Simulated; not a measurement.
# Ta4Te4Se4Ga, a composed functional: a self-consistent calculation at fixed positions

Program: an electronic-structure code (development build), plane waves with its own PAW datasets. The cell is a crystal's, with a point defect. It was generated, and needn't be a real material.

## Input

Lengths are in Å, energies in eV and positions fractional. Keys for the starting density, mixing and convergence are left out.

```yaml
crystal:
  lattice:
    - [0.010912, 5.484497, 5.487859]
    - [5.476542, -0.010622, 5.509394]
    - [5.362239, 5.391728, 0.103681]
  atoms:
    - { symbol: Ta, position: [0.575954, 0.621037, 0.614538] }
    - { symbol: Ta, position: [0.210555, 0.597637, 0.602383] }
    - { symbol: Te, position: [0.590729, 0.605722, 0.209796] }
    - { symbol: Ta, position: [0.60741, 0.20039, 0.587217] }
    - { symbol: Te, position: [0.877154, 0.858552, 0.857623] }
    - { symbol: Te, position: [0.407869, 0.843401, 0.8692] }
    - { symbol: Te, position: [0.853014, 0.864537, 0.410816] }
    - { symbol: Ta, position: [0.865828, 0.407917, 0.866699] }
    - { symbol: Se, position: [0.360328, 0.373018, 0.366195] }
    - { symbol: Se, position: [0.900846, 0.357954, 0.358563] }
    - { symbol: Se, position: [0.355327, 0.377384, 0.886326] }
    - { symbol: Se, position: [0.375154, 0.8893, 0.36373] }
    - { symbol: Ga, position: [0.984332, 0.994036, 0.014886] }
kpoints:
  mp_grid: { grid: [3, 3, 3], shift: [0.0, 0.0, 0.5] }
magnetization:
  spin_polarized: false
scf:
  occupations: { method: fermi_dirac }
  lower_state_search: "off"
hamiltonian:
  pseudopotentials: { kind: paw }
  xc: { exchange: { pbe: 0.3, rpw86: 0.7 }, correlation: pbe }
total_charge: 1
basis:
  ecutwfc: 420
```

## Result

- Free energy: -93778.2145 eV per cell, -7213.7088 eV per atom (its zero depends on the PAW datasets)
- Energy extrapolated to zero smearing: -93778.0568 eV per cell
- Valence electrons: 192
- k-points at the start of the run: 14
- Spin: not polarised

Electrons near each atom are the smooth valence density's integral over a sphere (radii in Å: Ta 1.40, Te 1.40, Se 1.40, Ga 1.40). The spheres may overlap, only waves up to 11 Å⁻¹ are summed, and the values aren't ionic charges.

| Atom | Electrons |
|---|---|
| Ta 1 | 11.27 |
| Ta 2 | 11.38 |
| Te 3 | 14.33 |
| Ta 4 | 11.15 |
| Te 5 | 14.22 |
| Te 6 | 14.24 |
| Te 7 | 14.24 |
| Ta 8 | 10.89 |
| Se 9 | 15.09 |
| Se 10 | 15.04 |
| Se 11 | 15.25 |
| Se 12 | 15.26 |
| Ga 13 | 12.29 |

Long-wave Fourier components of the smooth valence density, as its integral over the cell times exp(-iG·r), in electrons:

| h k l | d, Å | Re | Im |
|---|---|---|---|
| 0 1 0 | 6.332 | -14.6 | 16.8 |
| 1 1 1 | 6.314 | -18.0 | -8.18 |
| 1 0 0 | 6.298 | -18.1 | 6.69 |
| 0 0 1 | 6.156 | -14.6 | 3.11 |
| 1 1 0 | 5.445 | 15.8 | 1.45 |
| 1 0 1 | 5.442 | 17.8 | -0.29 |
| 0 1 1 | 5.412 | 8.19 | 3.60 |
| 1 2 1 | 3.884 | 19.0 | 4.46 |
| 2 1 1 | 3.879 | 14.8 | 2.85 |
| 1 -1 0 | 3.875 | 20.6 | 11.6 |
| 0 1 -1 | 3.820 | 15.4 | 1.41 |
| 1 1 2 | 3.801 | 8.82 | 3.39 |
| 1 0 -1 | 3.795 | 10.1 | -1.64 |
| 2 2 1 | 3.311 | 15.9 | -2.39 |

This state isn't known to be the ground state.
